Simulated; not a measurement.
# Sb4Yb4Pd4, PBE: a self-consistent calculation at fixed positions

Program: an electronic-structure code (development build), plane waves with its own PAW datasets. The cell matches entry 7222616 of the Crystallography Open Database, at 1.008 times its volume per atom.

## Input

Lengths are in Å, energies in eV and positions fractional. Keys for the starting density, mixing and convergence are left out.

```yaml
crystal:
  lattice:
    - [7.274124, 0.0, 0.0]
    - [0.0, 4.594448, 0.0]
    - [0.0, 0.0, 7.873618]
  atoms:
    - { symbol: Sb, position: [0.2923, 0.25, 0.4059] }
    - { symbol: Sb, position: [0.2077, 0.75, 0.9059] }
    - { symbol: Sb, position: [0.7923, 0.25, 0.0941] }
    - { symbol: Sb, position: [0.7077, 0.75, 0.5941] }
    - { symbol: Yb, position: [0.9969, 0.25, 0.7067] }
    - { symbol: Yb, position: [0.5031, 0.75, 0.2067] }
    - { symbol: Yb, position: [0.4969, 0.25, 0.7933] }
    - { symbol: Yb, position: [0.0031, 0.75, 0.2933] }
    - { symbol: Pd, position: [0.1859, 0.25, 0.0785] }
    - { symbol: Pd, position: [0.3141, 0.75, 0.5785] }
    - { symbol: Pd, position: [0.6859, 0.25, 0.4215] }
    - { symbol: Pd, position: [0.8141, 0.75, 0.9215] }
kpoints:
  mp_grid: { grid: [3, 4, 3], shift: [0.5, 0.5, 0.5] }
magnetization:
  spin_polarized: false
scf:
  occupations: { method: fermi_dirac }
  lower_state_search: "off"
hamiltonian:
  pseudopotentials: { kind: paw }
  xc: pbe
basis:
  ecutwfc: 420
```

## Result

- Free energy: -109020.9196 eV per cell, -9085.0766 eV per atom (its zero depends on the PAW datasets)
- Energy extrapolated to zero smearing: -109020.6510 eV per cell
- Valence electrons: 228
- k-points at the start of the run: 8
- Spin: not polarised

Electrons near each atom are the smooth valence density's integral over a sphere (radii in Å: Sb 1.40, Yb 1.40, Pd 1.40). The spheres may overlap, only waves up to 11 Å⁻¹ are summed, and the values aren't ionic charges.

| Atom | Electrons |
|---|---|
| Sb 1 | 13.29 |
| Sb 2 | 13.29 |
| Sb 3 | 13.29 |
| Sb 4 | 13.29 |
| Yb 5 | 22.03 |
| Yb 6 | 22.03 |
| Yb 7 | 22.03 |
| Yb 8 | 22.03 |
| Pd 9 | 17.40 |
| Pd 10 | 17.40 |
| Pd 11 | 17.40 |
| Pd 12 | 17.40 |

Long-wave Fourier components of the smooth valence density, as its integral over the cell times exp(-iG·r), in electrons:

| h k l | d, Å | Re | Im |
|---|---|---|---|
| 1 0 1 | 5.343 | 9.97 | 0.00 |
| 1 0 -1 | 5.343 | 9.97 | 0.00 |
| 0 1 1 | 3.968 | 22.0 | 0.00 |
| 0 1 -1 | 3.968 | -22.0 | 0.00 |
| 0 0 2 | 3.937 | -17.4 | 0.00 |
| 2 0 0 | 3.637 | 0.34 | 0.00 |
| 1 1 1 | 3.484 | -10.5 | 0.00 |
| 1 1 -1 | 3.484 | -10.5 | 0.00 |
| 1 -1 1 | 3.484 | 10.5 | 0.00 |
| 1 -1 -1 | 3.484 | 10.5 | 0.00 |
| 1 0 2 | 3.462 | -3.49 | 0.00 |
| 1 0 -2 | 3.462 | 3.49 | 0.00 |
| 2 0 1 | 3.302 | -8.82 | 0.00 |
| 2 0 -1 | 3.302 | 8.82 | 0.00 |

This state isn't known to be the ground state.
